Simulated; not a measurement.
# La2Bi2F2, r2SCAN: a self-consistent calculation at fixed positions

Program: an electronic-structure code (development build), plane waves with its own PAW datasets. The cell is a known structure type with other elements put in, at an estimated volume. It was generated, and needn't be a real material.

## Input

Lengths are in Å, energies in eV and positions fractional. Keys for the starting density, mixing and convergence are left out.

```yaml
crystal:
  lattice:
    - [4.594705, 0.0, 0.0]
    - [0.0, 4.594705, 0.0]
    - [0.0, 0.0, 6.572529]
  atoms:
    - { symbol: La, position: [0.0, 0.5, 0.778] }
    - { symbol: La, position: [0.5, 0.0, 0.222] }
    - { symbol: Bi, position: [0.0, 0.0, 0.5] }
    - { symbol: Bi, position: [0.5, 0.5, 0.5] }
    - { symbol: F, position: [0.0, 0.0, 0.0] }
    - { symbol: F, position: [0.5, 0.5, 0.0] }
kpoints:
  mp_grid: { grid: [4, 4, 3], shift: [0.5, 0.5, 0.5] }
magnetization:
  spin_polarized: false
scf:
  occupations: { method: fermi_dirac, width: 0.0551 }
  lower_state_search: "off"
hamiltonian:
  pseudopotentials: { kind: paw }
  xc: r2scan
basis:
  ecutwfc: 500
```

## Result

- Free energy: -38975.3399 eV per cell, -6495.8900 eV per atom (its zero depends on the PAW datasets)
- Energy extrapolated to zero smearing: -38975.3196 eV per cell
- Valence electrons: 66
- k-points at the start of the run: 6
- Spin: not polarised

Electrons near each atom are the smooth valence density's integral over a sphere (radii in Å: La 1.40, Bi 1.40, F 0.96). The spheres may overlap, only waves up to 11 Å⁻¹ are summed, and the values aren't ionic charges.

| Atom | Electrons |
|---|---|
| La 1 | 8.34 |
| La 2 | 8.34 |
| Bi 3 | 13.30 |
| Bi 4 | 13.30 |
| F 5 | 6.71 |
| F 6 | 6.71 |

Long-wave Fourier components of the smooth valence density, as its integral over the cell times exp(-iG·r), in electrons:

| h k l | d, Å | Re | Im |
|---|---|---|---|
| 0 0 1 | 6.572 | -9.72 | 0.00 |
| 0 1 1 | 3.766 | 0.00 | -10.9 |
| 0 1 -1 | 3.766 | 0.00 | 10.9 |
| 1 0 1 | 3.766 | 0.00 | 10.9 |
| 1 0 -1 | 3.766 | 0.00 | -10.9 |
| 0 0 2 | 3.286 | 20.0 | 0.00 |
| 1 1 0 | 3.249 | 19.8 | 0.00 |
| 1 -1 0 | 3.249 | 19.8 | 0.00 |
| 1 1 1 | 2.913 | -5.79 | 0.00 |
| 1 1 -1 | 2.913 | -5.79 | 0.00 |
| 1 -1 1 | 2.913 | -5.79 | 0.00 |
| 1 -1 -1 | 2.913 | -5.79 | 0.00 |
| 0 1 2 | 2.673 | 0.00 | -2.27 |
| 0 1 -2 | 2.673 | 0.00 | 2.27 |

This state isn't known to be the ground state.
